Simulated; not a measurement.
# Ga5H5Ge5Ca5, PBE: a self-consistent calculation at fixed positions

Program: an electronic-structure code (development build), plane waves with its own PAW datasets. The cell is a slab in vacuum. It was generated, and needn't be a real material.

## Input

Lengths are in Å, energies in eV and positions fractional. Keys for the starting density, mixing and convergence are left out.

```yaml
crystal:
  lattice:
    - [4.895251, 0.0, 0.0]
    - [0.080586, -7.258568, 0.0]
    - [0.0, 0.0, 17.704961]
  atoms:
    - { symbol: Ga, position: [0.552955, 0.923828, 0.056239] }
    - { symbol: Ga, position: [0.605991, 0.393278, 0.167996] }
    - { symbol: Ga, position: [0.623182, 0.896097, 0.280691] }
    - { symbol: Ga, position: [0.656654, 0.354631, 0.405125] }
    - { symbol: Ga, position: [0.676282, 0.842792, 0.503716] }
    - { symbol: H, position: [0.958855, 0.911493, 0.067427] }
    - { symbol: H, position: [0.947598, 0.395528, 0.171145] }
    - { symbol: H, position: [0.00356, 0.886737, 0.276809] }
    - { symbol: H, position: [0.076141, 0.340484, 0.397274] }
    - { symbol: H, position: [0.06429, 0.851916, 0.505562] }
    - { symbol: Ge, position: [0.463302, 0.54974, 0.057902] }
    - { symbol: Ge, position: [0.44858, 0.079242, 0.170954] }
    - { symbol: Ge, position: [0.507227, 0.564578, 0.287115] }
    - { symbol: Ge, position: [0.551588, 0.001778, 0.399921] }
    - { symbol: Ge, position: [0.499477, 0.48833, 0.526057] }
    - { symbol: Ca, position: [0.010626, 0.245391, 0.059056] }
    - { symbol: Ca, position: [0.00655, 0.717574, 0.180624] }
    - { symbol: Ca, position: [0.073977, 0.20128, 0.279295] }
    - { symbol: Ca, position: [0.083049, 0.656591, 0.394763] }
    - { symbol: Ca, position: [0.129185, 0.173289, 0.510343] }
kpoints:
  mp_grid: { grid: [4, 3, 1], shift: [0.0, 0.5, 0.0] }
magnetization:
  spin_polarized: false
scf:
  occupations: { method: fermi_dirac }
  lower_state_search: "off"
hamiltonian:
  pseudopotentials: { kind: paw }
  xc: pbe
basis:
  ecutwfc: 420
```

## Result

- Free energy: -49555.7345 eV per cell, -2477.7867 eV per atom (its zero depends on the PAW datasets)
- Energy extrapolated to zero smearing: -49555.5970 eV per cell
- Valence electrons: 190
- k-points at the start of the run: 7
- Spin: not polarised

Electrons near each atom are the smooth valence density's integral over a sphere (radii in Å: Ga 1.40, H 0.66, Ge 1.40, Ca 1.40). The spheres may overlap, only waves up to 11 Å⁻¹ are summed, and the values aren't ionic charges.

| Atom | Electrons |
|---|---|
| Ga 1 | 11.89 |
| Ga 2 | 12.42 |
| Ga 3 | 12.31 |
| Ga 4 | 12.05 |
| Ga 5 | 12.03 |
| H 6 | 0.61 |
| H 7 | 0.69 |
| H 8 | 0.67 |
| H 9 | 0.63 |
| H 10 | 0.62 |
| Ge 11 | 12.81 |
| Ge 12 | 13.15 |
| Ge 13 | 13.05 |
| Ge 14 | 13.22 |
| Ge 15 | 12.76 |
| Ca 16 | 8.38 |
| Ca 17 | 8.44 |
| Ca 18 | 8.43 |
| Ca 19 | 8.43 |
| Ca 20 | 8.38 |

Long-wave Fourier components of the smooth valence density, as the integral over the cell of the density times exp(-iG·r), in electrons:

| h k l | d, Å | Re | Im |
|---|---|---|---|
| 0 0 1 | 17.705 | -22.6 | -102 |
| 0 0 2 | 8.852 | 20.0 | -11.2 |
| 0 1 0 | 7.259 | -1.82 | -0.48 |
| 0 1 1 | 6.716 | -0.03 | -4.68 |
| 0 1 -1 | 6.716 | 1.81 | -0.01 |
| 0 0 3 | 5.902 | -20.1 | -22.3 |
| 0 1 2 | 5.613 | -7.39 | 3.80 |
| 0 1 -2 | 5.613 | 2.08 | -4.38 |
| 1 0 0 | 4.895 | -58.6 | 21.3 |
| 1 0 1 | 4.718 | 15.3 | 19.8 |
| 1 0 -1 | 4.718 | -9.34 | -40.2 |
| 0 1 3 | 4.579 | -5.97 | 5.20 |
| 0 1 -3 | 4.579 | 6.57 | 10.8 |
| 0 0 4 | 4.426 | 16.3 | -16.2 |

This state isn't known to be the ground state.
